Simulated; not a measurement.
# K4Zn4As4, a composed functional: a self-consistent calculation at fixed positions

Program: an electronic-structure code (development build), plane waves with its own PAW datasets. The cell is strained, with displaced atoms. It was generated, and needn't be a real material.

## Input

Lengths are in Å, energies in eV and positions fractional. Keys for the starting density, mixing and convergence are left out.

```yaml
crystal:
  lattice:
    - [6.611658, 3.762964, -0.04242]
    - [-2.078472, 3.545741, -0.068966]
    - [0.032113, -0.174128, 10.063434]
  atoms:
    - { symbol: K, position: [0.002429, 0.003274, 0.021904] }
    - { symbol: K, position: [0.530343, 0.516224, 0.977049] }
    - { symbol: K, position: [0.986584, 0.955923, 0.510529] }
    - { symbol: K, position: [0.502601, 0.461456, 0.500248] }
    - { symbol: Zn, position: [0.143786, 0.482903, 0.767745] }
    - { symbol: Zn, position: [0.647952, 0.960435, 0.734515] }
    - { symbol: Zn, position: [0.340008, 0.014628, 0.24438] }
    - { symbol: Zn, position: [0.817208, 0.55309, 0.252338] }
    - { symbol: As, position: [0.158621, 0.56422, 0.216007] }
    - { symbol: As, position: [0.670965, 0.973381, 0.237421] }
    - { symbol: As, position: [0.311566, 0.962905, 0.754672] }
    - { symbol: As, position: [0.82461, 0.437564, 0.763894] }
kpoints:
  mp_grid: { grid: [3, 5, 2], shift: [0.0, 0.5, 0.5] }
magnetization:
  spin_polarized: false
scf:
  occupations: { method: fermi_dirac, width: 0.0953 }
  lower_state_search: "off"
hamiltonian:
  pseudopotentials: { kind: paw }
  xc: { exchange: r2scan, correlation: pbe }
basis:
  ecutwfc: 500
```

## Result

- Free energy: -38932.3098 eV per cell, -3244.3592 eV per atom (its zero depends on the PAW datasets)
- Energy extrapolated to zero smearing: -38932.3098 eV per cell
- Valence electrons: 144
- k-points at the start of the run: 15
- Spin: not polarised

Electrons near each atom are the smooth valence density's integral over a sphere (radii in Å: K 1.40, Zn 1.40, As 1.40). The spheres may overlap, only waves up to 11 Å⁻¹ are summed, and the values aren't ionic charges.

| Atom | Electrons |
|---|---|
| K 1 | 7.88 |
| K 2 | 7.87 |
| K 3 | 7.84 |
| K 4 | 7.83 |
| Zn 5 | 11.34 |
| Zn 6 | 11.27 |
| Zn 7 | 11.26 |
| Zn 8 | 11.52 |
| As 9 | 14.17 |
| As 10 | 14.39 |
| As 11 | 14.18 |
| As 12 | 14.20 |

Long-wave Fourier components of the smooth valence density, as the integral over the cell of the density times exp(-iG·r), in electrons:

| h k l | d, Å | Re | Im |
|---|---|---|---|
| 0 0 1 | 10.059 | 6.21 | 0.80 |
| 1 0 0 | 7.606 | 0.95 | 3.14 |
| 1 0 -1 | 6.102 | 1.20 | -2.67 |
| 1 0 1 | 6.033 | 4.23 | -2.33 |
| 0 0 2 | 5.029 | -63.9 | -5.40 |
| 1 0 -2 | 4.218 | 1.75 | 2.70 |
| 1 0 2 | 4.173 | -1.70 | -2.47 |
| 0 1 0 | 4.108 | 1.63 | 9.31 |
| 0 1 -1 | 3.848 | -12.3 | 3.09 |
| 2 0 0 | 3.803 | -18.0 | -7.09 |
| 0 1 1 | 3.759 | 5.48 | -1.71 |
| 1 -1 0 | 3.635 | -18.6 | -3.68 |
| 1 1 0 | 3.595 | -14.3 | -2.54 |
| 2 0 -1 | 3.571 | 0.80 | -6.49 |

This state isn't known to be the ground state.
